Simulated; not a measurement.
# O12Zr4Ca4, r2SCAN: a self-consistent calculation at fixed positions

Program: an electronic-structure code (development build), plane waves with its own PAW datasets. The cell is disordered. It was generated, and needn't be a real material.

## Input

Lengths are in Å, energies in eV and positions fractional. Keys for the starting density, mixing and convergence are left out.

```yaml
crystal:
  lattice:
    - [6.85428, -0.456168, -0.243373]
    - [0.10689, 5.673569, -1.377491]
    - [-0.534719, 0.842455, 6.573874]
  atoms:
    - { symbol: O, position: [0.257993, 0.400815, 0.769164] }
    - { symbol: O, position: [0.233571, 0.137201, 0.426155] }
    - { symbol: O, position: [0.976027, 0.161048, 0.36564] }
    - { symbol: O, position: [0.828189, 0.260588, 0.009852] }
    - { symbol: O, position: [0.770303, 0.11871, 0.201306] }
    - { symbol: O, position: [0.912764, 0.9958, 0.014078] }
    - { symbol: O, position: [0.85441, 0.627996, 0.822376] }
    - { symbol: O, position: [0.97927, 0.867751, 0.290927] }
    - { symbol: O, position: [0.798114, 0.404983, 0.239648] }
    - { symbol: O, position: [0.752184, 0.224074, 0.442463] }
    - { symbol: O, position: [0.126575, 0.378208, 0.328226] }
    - { symbol: O, position: [0.380865, 0.029659, 0.607576] }
    - { symbol: Zr, position: [0.15655, 0.710014, 0.563724] }
    - { symbol: Zr, position: [0.135501, 0.590146, 0.051339] }
    - { symbol: Zr, position: [0.64787, 0.79819, 0.575088] }
    - { symbol: Zr, position: [0.349275, 0.013175, 0.951588] }
    - { symbol: Ca, position: [0.463575, 0.381096, 0.303342] }
    - { symbol: Ca, position: [0.680621, 0.729554, 0.098691] }
    - { symbol: Ca, position: [0.589242, 0.349783, 0.750032] }
    - { symbol: Ca, position: [0.980269, 0.149784, 0.717086] }
kpoints:
  mp_grid: { grid: [3, 3, 3], shift: [0.5, 0.0, 0.0] }
magnetization:
  spin_polarized: false
scf:
  occupations: { method: fermi_dirac, width: 0.0177 }
  lower_state_search: "off"
hamiltonian:
  pseudopotentials: { kind: paw }
  xc: r2scan
basis:
  ecutwfc: 500
```

## Result

- Free energy: -30860.0501 eV per cell, -1543.0025 eV per atom (its zero depends on the PAW datasets)
- Energy extrapolated to zero smearing: -30860.0420 eV per cell
- Valence electrons: 160
- k-points at the start of the run: 14
- Spin: not polarised

Electrons near each atom are the smooth valence density's integral over a sphere (radii in Å: O 0.95, Zr 1.40, Ca 1.40). The spheres may overlap, only waves up to 11 Å⁻¹ are summed, and the values aren't ionic charges.

| Atom | Electrons |
|---|---|
| O 1 | 5.63 |
| O 2 | 5.54 |
| O 3 | 5.55 |
| O 4 | 5.63 |
| O 5 | 5.62 |
| O 6 | 5.56 |
| O 7 | 5.64 |
| O 8 | 5.57 |
| O 9 | 5.60 |
| O 10 | 5.67 |
| O 11 | 5.63 |
| O 12 | 5.66 |
| Zr 13 | 9.85 |
| Zr 14 | 9.83 |
| Zr 15 | 9.97 |
| Zr 16 | 10.09 |
| Ca 17 | 8.81 |
| Ca 18 | 8.79 |
| Ca 19 | 8.75 |
| Ca 20 | 8.78 |

Long-wave Fourier components of the smooth valence density, as the integral over the cell of the density times exp(-iG·r), in electrons:

| h k l | d, Å | Re | Im |
|---|---|---|---|
| 1 0 0 | 6.812 | 14.1 | 6.67 |
| 0 0 1 | 6.553 | -2.70 | -4.42 |
| 0 1 0 | 5.795 | 3.67 | -14.2 |
| 1 0 -1 | 5.059 | -5.06 | 16.9 |
| 0 1 -1 | 4.618 | 2.50 | 3.00 |
| 1 -1 0 | 4.532 | 1.03 | 1.82 |
| 1 0 1 | 4.445 | 12.6 | -1.24 |
| 1 1 0 | 4.304 | 5.30 | 1.59 |
| 0 1 1 | 4.108 | -9.99 | 8.33 |
| 1 1 -1 | 3.912 | -7.54 | 10.0 |
| 1 -1 1 | 3.738 | 2.55 | -3.65 |
| 1 -1 -1 | 3.717 | -12.1 | 0.47 |
| 2 0 0 | 3.406 | -12.2 | 0.11 |
| 1 1 1 | 3.348 | 2.04 | -6.09 |

This state isn't known to be the ground state.
